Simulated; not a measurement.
# Pd4Pb2La4, r2SCAN +U: a self-consistent calculation at fixed positions

Program: an electronic-structure code (development build), plane waves with its own PAW datasets. The cell matches entry 1532870 of the Crystallography Open Database, at 1.003 times its volume per atom.

## Input

Lengths are in Å, energies in eV and positions fractional. Keys for the starting density, mixing and convergence are left out.

```yaml
crystal:
  lattice:
    - [7.958262, 0.0, 0.0]
    - [0.0, 7.958262, 0.0]
    - [0.0, 0.0, 3.937243]
  atoms:
    - { symbol: Pd, position: [0.3767, 0.8767, 0.0] }
    - { symbol: Pd, position: [0.1233, 0.3767, 0.0] }
    - { symbol: Pd, position: [0.6233, 0.1233, 0.0] }
    - { symbol: Pd, position: [0.8767, 0.6233, 0.0] }
    - { symbol: Pb, position: [0.0, 0.0, 0.0] }
    - { symbol: Pb, position: [0.5, 0.5, 0.0] }
    - { symbol: La, position: [0.1778, 0.6778, 0.5] }
    - { symbol: La, position: [0.3222, 0.1778, 0.5] }
    - { symbol: La, position: [0.8222, 0.3222, 0.5] }
    - { symbol: La, position: [0.6778, 0.8222, 0.5] }
kpoints:
  mp_grid: { grid: [3, 3, 5], shift: [0.0, 0.0, 0.0] }
magnetization:
  spin_polarized: false
scf:
  occupations: { method: fermi_dirac }
  lower_state_search: "off"
hamiltonian:
  pseudopotentials: { kind: paw }
  xc: r2scan
  hubbard:
    projectors: all-electron-ortho-atomic
    sites: [{ species: Pd, l: d, u_eff: 3.17 }]
basis:
  ecutwfc: 500
```

## Result

- Free energy: -76848.7960 eV per cell, -7684.8796 eV per atom (its zero depends on the PAW datasets)
- Energy extrapolated to zero smearing: -76848.6929 eV per cell
- Valence electrons: 144
- k-points at the start of the run: 9
- Spin: not polarised

Electrons near each atom are the smooth valence density's integral over a sphere (radii in Å: Pd 1.40, Pb 1.40, La 1.40). The spheres may overlap, only waves up to 11 Å⁻¹ are summed, and the values aren't ionic charges.

| Atom | Electrons |
|---|---|
| Pd 1 | 17.46 |
| Pd 2 | 17.46 |
| Pd 3 | 17.46 |
| Pd 4 | 17.46 |
| Pb 5 | 12.11 |
| Pb 6 | 12.11 |
| La 7 | 8.19 |
| La 8 | 8.19 |
| La 9 | 8.19 |
| La 10 | 8.19 |

Eigenvalues of the Hubbard occupation matrices (for one spin):

- Pd 1 4d: 0.93 0.94 0.95 0.95 0.95
- Pd 2 4d: 0.93 0.94 0.95 0.95 0.95
- Pd 3 4d: 0.93 0.94 0.95 0.95 0.95
- Pd 4 4d: 0.93 0.94 0.95 0.95 0.95

Long-wave Fourier components of the smooth valence density, as its integral over the cell times exp(-iG·r), in electrons:

| h k l | d, Å | Re | Im |
|---|---|---|---|
| 1 1 0 | 5.627 | -15.4 | 0.00 |
| 1 -1 0 | 5.627 | -15.4 | 0.00 |
| 0 2 0 | 3.979 | 6.02 | 0.00 |
| 2 0 0 | 3.979 | 6.02 | 0.00 |
| 0 0 1 | 3.937 | 51.9 | 0.00 |
| 1 2 0 | 3.559 | 22.5 | 0.00 |
| 1 -2 0 | 3.559 | -22.5 | 0.00 |
| 2 1 0 | 3.559 | -22.5 | 0.00 |
| 2 -1 0 | 3.559 | 22.5 | 0.00 |
| 1 1 1 | 3.226 | -5.82 | 0.00 |
| 1 1 -1 | 3.226 | -5.82 | 0.00 |
| 1 -1 1 | 3.226 | -5.82 | 0.00 |
| 1 -1 -1 | 3.226 | -5.82 | 0.00 |
| 2 2 0 | 2.814 | 19.4 | 0.00 |

This state isn't known to be the ground state.
